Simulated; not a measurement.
# K2SeCl6, r2SCAN: a self-consistent calculation at fixed positions

Program: an electronic-structure code (development build), plane waves with its own PAW datasets. The cell is a known structure type with other elements put in, at an estimated volume. It was generated, and needn't be a real material.

## Input

Lengths are in Å, energies in eV and positions fractional. Keys for the starting density, mixing and convergence are left out.

```yaml
crystal:
  lattice:
    - [0.0, 5.15011, 5.15011]
    - [5.15011, 0.0, 5.15011]
    - [5.15011, 5.15011, 0.0]
  atoms:
    - { symbol: K, position: [0.25, 0.25, 0.25] }
    - { symbol: K, position: [0.75, 0.75, 0.75] }
    - { symbol: Se, position: [0.0, 0.0, 0.0] }
    - { symbol: Cl, position: [0.7532, 0.2468, 0.2468] }
    - { symbol: Cl, position: [0.2468, 0.7532, 0.2468] }
    - { symbol: Cl, position: [0.2468, 0.7532, 0.7532] }
    - { symbol: Cl, position: [0.7532, 0.2468, 0.7532] }
    - { symbol: Cl, position: [0.2468, 0.2468, 0.7532] }
    - { symbol: Cl, position: [0.7532, 0.7532, 0.2468] }
kpoints:
  mp_grid: { grid: [3, 3, 3], shift: [0.0, 0.0, 0.0] }
magnetization:
  spin_polarized: false
scf:
  occupations: { method: fermi_dirac }
  lower_state_search: "off"
hamiltonian:
  pseudopotentials: { kind: paw }
  xc: r2scan
basis:
  ecutwfc: 500
```

## Result

- Free energy: -15075.3015 eV per cell, -1675.0335 eV per atom (its zero depends on the PAW datasets)
- Energy extrapolated to zero smearing: -15075.3015 eV per cell
- Valence electrons: 76
- k-points at the start of the run: 4
- Spin: not polarised

Electrons near each atom are the smooth valence density's integral over a sphere (radii in Å: K 1.40, Se 1.40, Cl 1.28). The spheres may overlap, only waves up to 11 Å⁻¹ are summed, and the values aren't ionic charges.

| Atom | Electrons |
|---|---|
| K 1 | 7.76 |
| K 2 | 7.76 |
| Se 3 | 14.51 |
| Cl 4 | 6.12 |
| Cl 5 | 6.12 |
| Cl 6 | 6.12 |
| Cl 7 | 6.12 |
| Cl 8 | 6.12 |
| Cl 9 | 6.12 |

Long-wave Fourier components of the smooth valence density, as its integral over the cell times exp(-iG·r), in electrons:

| h k l | d, Å | Re | Im |
|---|---|---|---|
| 0 0 1 | 5.947 | 14.7 | 0.00 |
| 0 1 0 | 5.947 | 14.7 | 0.00 |
| 1 0 0 | 5.947 | 14.7 | 0.00 |
| 1 1 1 | 5.947 | 14.7 | 0.00 |
| 0 1 1 | 5.150 | 10.6 | 0.00 |
| 1 0 1 | 5.150 | 10.6 | 0.00 |
| 1 1 0 | 5.150 | 10.6 | 0.00 |
| 0 1 -1 | 3.642 | 14.5 | 0.00 |
| 1 0 -1 | 3.642 | 14.5 | 0.00 |
| 1 1 2 | 3.642 | 14.5 | 0.00 |
| 1 2 1 | 3.642 | 14.5 | 0.00 |
| 1 -1 0 | 3.642 | 14.5 | 0.00 |
| 2 1 1 | 3.642 | 14.5 | 0.00 |
| 0 1 2 | 3.106 | 10.7 | 0.00 |

This state isn't known to be the ground state.
